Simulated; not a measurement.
# Tm2In4, a composed functional: a self-consistent calculation at fixed positions

Program: an electronic-structure code (development build), plane waves with its own PAW datasets. The cell is a known structure type with other elements put in, then strained and with its atoms displaced. It was generated, and needn't be a real material.

## Input

Lengths are in Å, energies in eV and positions fractional. Keys for the starting density, mixing and convergence are left out.

```yaml
crystal:
  lattice:
    - [4.240887, -0.110714, 0.087099]
    - [2.338147, -8.840993, 0.015198]
    - [-0.084123, -0.013926, -4.255117]
  atoms:
    - { symbol: Tm, position: [0.060363, 0.804512, 0.727871] }
    - { symbol: Tm, position: [0.867645, 0.204423, 0.281288] }
    - { symbol: In, position: [0.770578, 0.519261, 0.736415] }
    - { symbol: In, position: [0.316106, 0.477814, 0.334894] }
    - { symbol: In, position: [0.39446, 0.129101, 0.694064] }
    - { symbol: In, position: [0.608603, 0.909937, 0.213959] }
kpoints:
  mp_grid: { grid: [5, 2, 4], shift: [0.5, 0.5, 0.5] }
magnetization:
  spin_polarized: false
scf:
  occupations: { method: fermi_dirac }
  lower_state_search: "off"
hamiltonian:
  pseudopotentials: { kind: paw }
  xc: { exchange: { rpbe: 0.69, slater: 0.31 }, correlation: pbesol }
basis:
  ecutwfc: 420
```

## Result

- Free energy: -47882.7421 eV per cell, -7980.4570 eV per atom (its zero depends on the PAW datasets)
- Energy extrapolated to zero smearing: -47882.3458 eV per cell
- Valence electrons: 98
- k-points at the start of the run: 20
- Spin: not polarised

Electrons near each atom are the smooth valence density's integral over a sphere (radii in Å: Tm 1.40, In 1.40). The spheres may overlap, only waves up to 11 Å⁻¹ are summed, and the values aren't ionic charges.

| Atom | Electrons |
|---|---|
| Tm 1 | 20.90 |
| Tm 2 | 20.97 |
| In 3 | 11.52 |
| In 4 | 11.56 |
| In 5 | 11.64 |
| In 6 | 11.63 |

Long-wave Fourier components of the smooth valence density, as its integral over the cell times exp(-iG·r), in electrons:

| h k l | d, Å | Re | Im |
|---|---|---|---|
| 0 1 0 | 8.777 | 8.02 | -2.89 |
| 0 2 0 | 4.388 | -7.67 | 1.12 |
| 0 0 1 | 4.252 | -13.1 | 1.11 |
| 1 1 0 | 4.165 | 9.91 | 8.25 |
| 1 0 0 | 4.069 | 11.9 | 7.66 |
| 0 1 1 | 3.839 | -21.4 | 3.12 |
| 0 1 -1 | 3.815 | 27.6 | 6.81 |
| 1 2 0 | 3.517 | -21.8 | 0.85 |
| 1 -1 0 | 3.350 | -8.20 | -4.06 |
| 0 2 1 | 3.066 | 0.03 | 2.07 |
| 0 2 -1 | 3.042 | 1.69 | 5.15 |
| 1 1 -1 | 3.034 | 0.86 | 3.40 |
| 1 0 -1 | 3.002 | -14.8 | -3.74 |
| 0 3 0 | 2.926 | -45.3 | 4.27 |

This state isn't known to be the ground state.
